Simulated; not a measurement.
# SmBa2BiO6, PBE: a self-consistent calculation at fixed positions

Program: an electronic-structure code (development build), plane waves with its own PAW datasets. The cell is a known structure type with other elements put in, then strained and with its atoms displaced. It was generated, and needn't be a real material.

## Input

Lengths are in Å, energies in eV and positions fractional. Keys for the starting density, mixing and convergence are left out.

```yaml
crystal:
  lattice:
    - [-0.109352, 4.160189, 4.291642]
    - [4.269965, -0.158484, 4.340774]
    - [4.26383, 4.203186, -0.15235]
  atoms:
    - { symbol: Sm, position: [0.518975, 0.513612, 0.50081] }
    - { symbol: Ba, position: [0.262076, 0.225348, 0.253891] }
    - { symbol: Ba, position: [0.803791, 0.727066, 0.748913] }
    - { symbol: Bi, position: [0.005464, 0.008271, 0.992286] }
    - { symbol: O, position: [0.758513, 0.221516, 0.232487] }
    - { symbol: O, position: [0.239344, 0.741295, 0.27024] }
    - { symbol: O, position: [0.209142, 0.765279, 0.790564] }
    - { symbol: O, position: [0.737588, 0.236082, 0.792432] }
    - { symbol: O, position: [0.251542, 0.251967, 0.753198] }
    - { symbol: O, position: [0.778818, 0.765906, 0.232731] }
kpoints:
  mp_grid: { grid: [4, 4, 4], shift: [0.0, 0.5, 0.5] }
magnetization:
  spin_polarized: false
scf:
  occupations: { method: methfessel_paxton, width: 0.062 }
  lower_state_search: "off"
hamiltonian:
  pseudopotentials: { kind: paw }
  xc: pbe
basis:
  ecutwfc: 420
```

## Result

- Free energy: -35946.9942 eV per cell, -3594.6994 eV per atom (its zero depends on the PAW datasets)
- Energy extrapolated to zero smearing: -35946.9941 eV per cell
- Valence electrons: 87
- k-points at the start of the run: 32
- Spin: not polarised

Electrons near each atom are the smooth valence density's integral over a sphere (radii in Å: Sm 1.40, Ba 1.40, Bi 1.40, O 0.95). The spheres may overlap, only waves up to 11 Å⁻¹ are summed, and the values aren't ionic charges.

| Atom | Electrons |
|---|---|
| Sm 1 | 13.92 |
| Ba 2 | 7.34 |
| Ba 3 | 7.36 |
| Bi 4 | 13.58 |
| O 5 | 5.70 |
| O 6 | 5.65 |
| O 7 | 5.75 |
| O 8 | 5.73 |
| O 9 | 5.63 |
| O 10 | 5.69 |

Long-wave Fourier components of the smooth valence density, as its integral over the cell times exp(-iG·r), in electrons:

| h k l | d, Å | Re | Im |
|---|---|---|---|
| 0 1 0 | 5.075 | 1.30 | 0.54 |
| 0 0 1 | 5.062 | 2.29 | 0.32 |
| 1 0 0 | 4.997 | 3.33 | 0.82 |
| 1 1 1 | 4.831 | 0.80 | 2.16 |
| 1 1 0 | 4.388 | 21.1 | 2.11 |
| 0 1 1 | 4.319 | 21.8 | -3.83 |
| 1 0 1 | 4.256 | 21.5 | 2.21 |
| 0 1 -1 | 3.130 | 15.4 | -0.88 |
| 1 0 -1 | 3.117 | 15.2 | -0.92 |
| 1 -1 0 | 3.075 | 14.6 | -3.57 |
| 1 2 1 | 3.041 | 14.6 | -2.07 |
| 1 1 2 | 2.990 | 14.7 | -0.60 |
| 2 1 1 | 2.986 | 13.3 | -1.98 |
| 1 1 -1 | 2.681 | 0.89 | 1.44 |

This state isn't known to be the ground state.
